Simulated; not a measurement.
# Lu2V2O8, r2SCAN: a self-consistent calculation at fixed positions

Program: an electronic-structure code (development build), plane waves with its own PAW datasets. The cell matches entry 9013525 of the Crystallography Open Database, at 1.035 times its volume per atom.

## Input

Lengths are in Å, energies in eV and positions fractional. Keys for the starting density, mixing and convergence are left out.

```yaml
crystal:
  lattice:
    - [-3.56002561, 3.56002561, 3.17572794]
    - [3.56002561, -3.56002561, 3.17572794]
    - [3.56002561, 3.56002561, -3.17572794]
  atoms:
    - { symbol: Lu, position: [0.875, 0.125, 0.75] }
    - { symbol: Lu, position: [0.125, 0.875, 0.25] }
    - { symbol: V, position: [0.625, 0.375, 0.25] }
    - { symbol: V, position: [0.375, 0.625, 0.75] }
    - { symbol: O, position: [0.6427, 0.2066, 0.4361] }
    - { symbol: O, position: [0.2066, 0.2705, 0.5639] }
    - { symbol: O, position: [0.2705, 0.2066, 0.0639] }
    - { symbol: O, position: [0.2066, 0.6427, 0.9361] }
    - { symbol: O, position: [0.3573, 0.7934, 0.5639] }
    - { symbol: O, position: [0.7934, 0.3573, 0.0639] }
    - { symbol: O, position: [0.7295, 0.7934, 0.9361] }
    - { symbol: O, position: [0.7934, 0.7295, 0.4361] }
kpoints:
  mp_grid: { grid: [4, 4, 4], shift: [0.0, 0.0, 0.0] }
magnetization:
  spin_polarized: false
scf:
  occupations: { method: cold, width: 0.0142 }
  lower_state_search: "off"
hamiltonian:
  pseudopotentials: { kind: paw }
  xc: r2scan
basis:
  ecutwfc: 500
```

## Result

- Free energy: -39888.1529 eV per cell, -3324.0127 eV per atom (its zero depends on the PAW datasets)
- Energy extrapolated to zero smearing: -39888.1529 eV per cell
- Valence electrons: 124
- k-points at the start of the run: 13
- Spin: not polarised

Electrons near each atom are the smooth valence density's integral over a sphere (radii in Å: Lu 1.40, V 1.40, O 0.95). The spheres may overlap, only waves up to 11 Å⁻¹ are summed, and the values aren't ionic charges.

| Atom | Electrons |
|---|---|
| Lu 1 | 22.77 |
| Lu 2 | 22.77 |
| V 3 | 14.92 |
| V 4 | 14.92 |
| O 5 | 5.77 |
| O 6 | 5.77 |
| O 7 | 5.77 |
| O 8 | 5.77 |
| O 9 | 5.77 |
| O 10 | 5.77 |
| O 11 | 5.77 |
| O 12 | 5.77 |

Long-wave Fourier components of the smooth valence density, as its integral over the cell times exp(-iG·r), in electrons:

| h k l | d, Å | Re | Im |
|---|---|---|---|
| 0 1 0 | 4.740 | 12.4 | 0.00 |
| 0 1 -1 | 4.740 | -12.4 | 0.00 |
| 1 0 0 | 4.740 | 12.4 | 0.00 |
| 1 0 -1 | 4.740 | 12.4 | 0.00 |
| 1 -1 1 | 3.560 | -61.4 | 0.00 |
| 1 -1 -1 | 3.560 | 61.4 | 0.00 |
| 0 1 1 | 2.846 | 2.64 | 0.00 |
| 0 1 -2 | 2.846 | -2.64 | 0.00 |
| 1 0 1 | 2.846 | -2.64 | 0.00 |
| 1 0 -2 | 2.846 | -2.64 | 0.00 |
| 1 -2 0 | 2.846 | -2.64 | 0.00 |
| 1 -2 1 | 2.846 | -2.64 | 0.00 |
| 2 -1 0 | 2.846 | -2.64 | 0.00 |
| 2 -1 -1 | 2.846 | 2.64 | 0.00 |

This state isn't known to be the ground state.
